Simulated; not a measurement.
# N6Si8Cl2, a composed functional: a self-consistent calculation at fixed positions

Program: an electronic-structure code (development build), plane waves with its own PAW datasets. The cell is a known structure type with other elements put in, at an estimated volume, with no exact symmetry. It was generated, and needn't be a real material.

## Input

Lengths are in Å, energies in eV and positions fractional. Keys for the starting density, mixing and convergence are left out.

```yaml
crystal:
  lattice:
    - [-3.52161451, 3.58948064, 4.74020906]
    - [3.49398378, -3.45903916, 4.62620044]
    - [3.37443648, 3.31186113, -4.64612898]
  atoms:
    - { symbol: "N", position: [0.251059, 0.253097, 0.00376] }
    - { symbol: "N", position: [0.749307, 0.751148, 0.99526] }
    - { symbol: "N", position: [0.669403, 0.835976, 0.504044] }
    - { symbol: "N", position: [0.838437, 0.342582, 0.178006] }
    - { symbol: "N", position: [0.343691, 0.162434, 0.506367] }
    - { symbol: "N", position: [0.153021, 0.653934, 0.820171] }
    - { symbol: Si, position: [0.350009, 0.563983, 0.507196] }
    - { symbol: Si, position: [0.554615, 0.051692, 0.209279] }
    - { symbol: Si, position: [0.064503, 0.846394, 0.508248] }
    - { symbol: Si, position: [0.843072, 0.337443, 0.792765] }
    - { symbol: Si, position: [0.170006, 0.664796, 0.224365] }
    - { symbol: Si, position: [0.94979, 0.167476, 0.50988] }
    - { symbol: Si, position: [0.451339, 0.943546, 0.79042] }
    - { symbol: Si, position: [0.659375, 0.451342, 0.492741] }
    - { symbol: Cl, position: [0.997337, 0.996943, 0.001737] }
    - { symbol: Cl, position: [0.497223, 0.501697, 0.005271] }
kpoints:
  mp_grid: { grid: [3, 3, 4], shift: [0.5, 0.5, 0.0] }
magnetization:
  spin_polarized: false
scf:
  occupations: { method: fermi_dirac }
  lower_state_search: "off"
hamiltonian:
  pseudopotentials: { kind: paw }
  xc: { exchange: r2scan, correlation: pbesol }
basis:
  ecutwfc: 500
```

## Result

- Free energy: -9583.6823 eV per cell, -598.9801 eV per atom (its zero depends on the PAW datasets)
- Energy extrapolated to zero smearing: -9583.5348 eV per cell
- Valence electrons: 76
- k-points at the start of the run: 19
- Spin: not polarised

Electrons near each atom are the smooth valence density's integral over a sphere (radii in Å: N 1.02, Si 1.40, Cl 1.28). The spheres may overlap, only waves up to 11 Å⁻¹ are summed, and the values aren't ionic charges.

| Atom | Electrons |
|---|---|
| N 1 | 4.38 |
| N 2 | 4.37 |
| N 3 | 4.32 |
| N 4 | 4.32 |
| N 5 | 4.31 |
| N 6 | 4.32 |
| Si 7 | 3.60 |
| Si 8 | 3.51 |
| Si 9 | 3.46 |
| Si 10 | 3.43 |
| Si 11 | 3.57 |
| Si 12 | 3.44 |
| Si 13 | 3.65 |
| Si 14 | 3.37 |
| Cl 15 | 6.06 |
| Cl 16 | 6.06 |

Long-wave Fourier components of the smooth valence density, as its integral over the cell times exp(-iG·r), in electrons:

| h k l | d, Å | Re | Im |
|---|---|---|---|
| 1 0 0 | 5.626 | -0.10 | 0.13 |
| 1 0 -1 | 5.549 | 0.12 | -0.24 |
| 0 1 0 | 5.523 | -0.29 | 0.36 |
| 0 1 -1 | 5.481 | 0.20 | -0.60 |
| 1 -1 0 | 4.971 | 7.00 | 0.28 |
| 0 0 1 | 4.764 | 6.96 | 0.30 |
| 1 1 -1 | 4.682 | 4.17 | 1.22 |
| 2 0 -1 | 3.449 | 0.63 | -0.25 |
| 1 -1 1 | 3.447 | 6.20 | 0.28 |
| 1 -1 -1 | 3.432 | 6.58 | 0.31 |
| 0 2 -1 | 3.369 | 0.41 | 0.81 |
| 1 1 0 | 3.365 | 0.02 | 0.22 |
| 1 1 -2 | 3.314 | 0.22 | 0.31 |
| 2 -1 0 | 2.997 | -8.53 | 0.31 |

This state isn't known to be the ground state.
